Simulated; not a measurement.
# Rh2F2O2, PBE: a self-consistent calculation at fixed positions

Program: an electronic-structure code (development build), plane waves with its own PAW datasets. The cell is a known structure type with other elements put in, then strained and with its atoms displaced. It was generated, and needn't be a real material.

## Input

Lengths are in Å, energies in eV and positions fractional. Keys for the starting density, mixing and convergence are left out.

```yaml
crystal:
  lattice:
    - [3.124031, 0.058164, 0.035809]
    - [0.058164, 3.143424, 0.024507]
    - [0.059434, 0.040675, 5.049965]
  atoms:
    - { symbol: Rh, position: [0.013239, 0.499761, 0.208092], spin: 1, spin_axis: [-0.33677, -0.76158, -0.5537] }
    - { symbol: Rh, position: [0.503258, 0.998477, 0.781279], spin: 1, spin_axis: [0.52809, -0.22592, 0.81858] }
    - { symbol: F, position: [0.980242, 0.495383, 0.649238] }
    - { symbol: F, position: [0.504659, 0.989292, 0.346493] }
    - { symbol: O, position: [0.004332, 0.989347, 0.000958] }
    - { symbol: O, position: [0.511243, 0.494349, 0.001289] }
kpoints:
  mp_grid: { grid: [6, 6, 4], shift: [0.5, 0.5, 0.5] }
magnetization:
  noncollinear: true
  spin_orbit: false
scf:
  occupations: { method: fermi_dirac }
hamiltonian:
  pseudopotentials: { kind: paw }
  xc: pbe
basis:
  ecutwfc: 420
```

## Result

- Free energy: -15545.4596 eV per cell, -2590.9099 eV per atom (its zero depends on the PAW datasets)
- Energy extrapolated to zero smearing: -15545.4224 eV per cell
- Valence electrons: 60
- k-points at the start of the run: 72
- Spin: spinor wavefunctions, with every site's spin moment under 0.01 μB

Electrons near each atom are the smooth valence density's integral over a sphere (radii in Å: Rh 1.40, F 0.96, O 0.95). The spheres may overlap, only waves up to 11 Å⁻¹ are summed, and the values aren't ionic charges.

| Atom | Electrons |
|---|---|
| Rh 1 | 17.32 |
| Rh 2 | 17.10 |
| F 3 | 6.78 |
| F 4 | 6.78 |
| O 5 | 5.94 |
| O 6 | 5.93 |

Long-wave Fourier components of the smooth valence density, as its integral over the cell times exp(-iG·r), in electrons:

| h k l | d, Å | Re | Im |
|---|---|---|---|
| 0 0 1 | 5.048 | 9.71 | 0.06 |
| 0 1 0 | 3.142 | -0.02 | 0.45 |
| 1 0 0 | 3.122 | -0.07 | 0.34 |
| 0 1 1 | 2.686 | -0.21 | 10.5 |
| 1 0 1 | 2.683 | -0.81 | -10.9 |
| 0 1 -1 | 2.649 | -0.81 | -10.3 |
| 1 0 -1 | 2.628 | 1.85 | 9.71 |
| 0 0 2 | 2.524 | -11.7 | -1.26 |
| 1 1 0 | 2.256 | -18.0 | -0.08 |
| 1 -1 0 | 2.175 | -17.3 | 0.22 |
| 1 1 1 | 2.081 | 8.71 | 0.57 |
| 1 1 -1 | 2.039 | 6.80 | 0.68 |
| 1 -1 1 | 2.001 | 8.48 | -0.49 |
| 1 -1 -1 | 1.993 | 6.51 | -0.29 |

This state isn't known to be the ground state.
